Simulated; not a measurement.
# C2Cl2F4Pb2, r2SCAN: a self-consistent calculation at fixed positions

Program: an electronic-structure code (development build), plane waves with its own PAW datasets. The cell is a known structure type with other elements put in, at an estimated volume. It was generated, and needn't be a real material.

## Input

Lengths are in Å, energies in eV and positions fractional. Keys for the starting density, mixing and convergence are left out.

```yaml
crystal:
  lattice:
    - [3.006375, 2.971105, 0.0]
    - [3.006375, -2.971105, 0.0]
    - [0.869471, 0.0, -9.495096]
  atoms:
    - { symbol: C, position: [0.633, 0.367, 0.5] }
    - { symbol: C, position: [0.367, 0.633, 0.5] }
    - { symbol: Cl, position: [0.273, 0.273, 0.8811] }
    - { symbol: Cl, position: [0.727, 0.727, 0.1189] }
    - { symbol: F, position: [0.788, 0.328, 0.6109] }
    - { symbol: F, position: [0.672, 0.212, 0.3891] }
    - { symbol: F, position: [0.212, 0.672, 0.3891] }
    - { symbol: F, position: [0.328, 0.788, 0.6109] }
    - { symbol: Pb, position: [0.7732, 0.7732, 0.777] }
    - { symbol: Pb, position: [0.2268, 0.2268, 0.223] }
kpoints:
  mp_grid: { grid: [4, 4, 2], shift: [0.5, 0.5, 0.0] }
magnetization:
  spin_polarized: false
scf:
  occupations: { method: fermi_dirac }
  lower_state_search: "off"
hamiltonian:
  pseudopotentials: { kind: paw }
  xc: r2scan
basis:
  ecutwfc: 500
```

## Result

- Free energy: -29743.7133 eV per cell, -2974.3713 eV per atom (its zero depends on the PAW datasets)
- Energy extrapolated to zero smearing: -29743.6115 eV per cell
- Valence electrons: 78
- k-points at the start of the run: 12
- Spin: not polarised

Electrons near each atom are the smooth valence density's integral over a sphere (radii in Å: C 1.06, Cl 1.28, F 0.96, Pb 1.40). The spheres may overlap, only waves up to 11 Å⁻¹ are summed, and the values aren't ionic charges.

| Atom | Electrons |
|---|---|
| C 1 | 5.52 |
| C 2 | 5.52 |
| Cl 3 | 6.17 |
| Cl 4 | 6.17 |
| F 5 | 6.95 |
| F 6 | 6.95 |
| F 7 | 6.95 |
| F 8 | 6.95 |
| Pb 9 | 11.85 |
| Pb 10 | 11.85 |

Long-wave Fourier components of the smooth valence density, as its integral over the cell times exp(-iG·r), in electrons:

| h k l | d, Å | Re | Im |
|---|---|---|---|
| 0 0 1 | 9.495 | -14.2 | 0.00 |
| 0 0 2 | 4.747 | -8.38 | 0.00 |
| 1 0 0 | 4.218 | -5.28 | 0.00 |
| 0 1 0 | 4.218 | -5.28 | 0.00 |
| 1 0 1 | 3.950 | -7.20 | 0.00 |
| 0 1 1 | 3.950 | -7.20 | 0.00 |
| 1 0 -1 | 3.766 | 17.3 | 0.00 |
| 0 1 -1 | 3.766 | 17.3 | 0.00 |
| 1 0 2 | 3.259 | -2.62 | 0.00 |
| 0 1 2 | 3.259 | -2.62 | 0.00 |
| 0 0 3 | 3.165 | -5.93 | 0.00 |
| 1 0 -2 | 3.057 | -8.69 | 0.00 |
| 0 1 -2 | 3.057 | -8.69 | 0.00 |
| 1 1 0 | 2.994 | -1.03 | 0.00 |

This state isn't known to be the ground state.
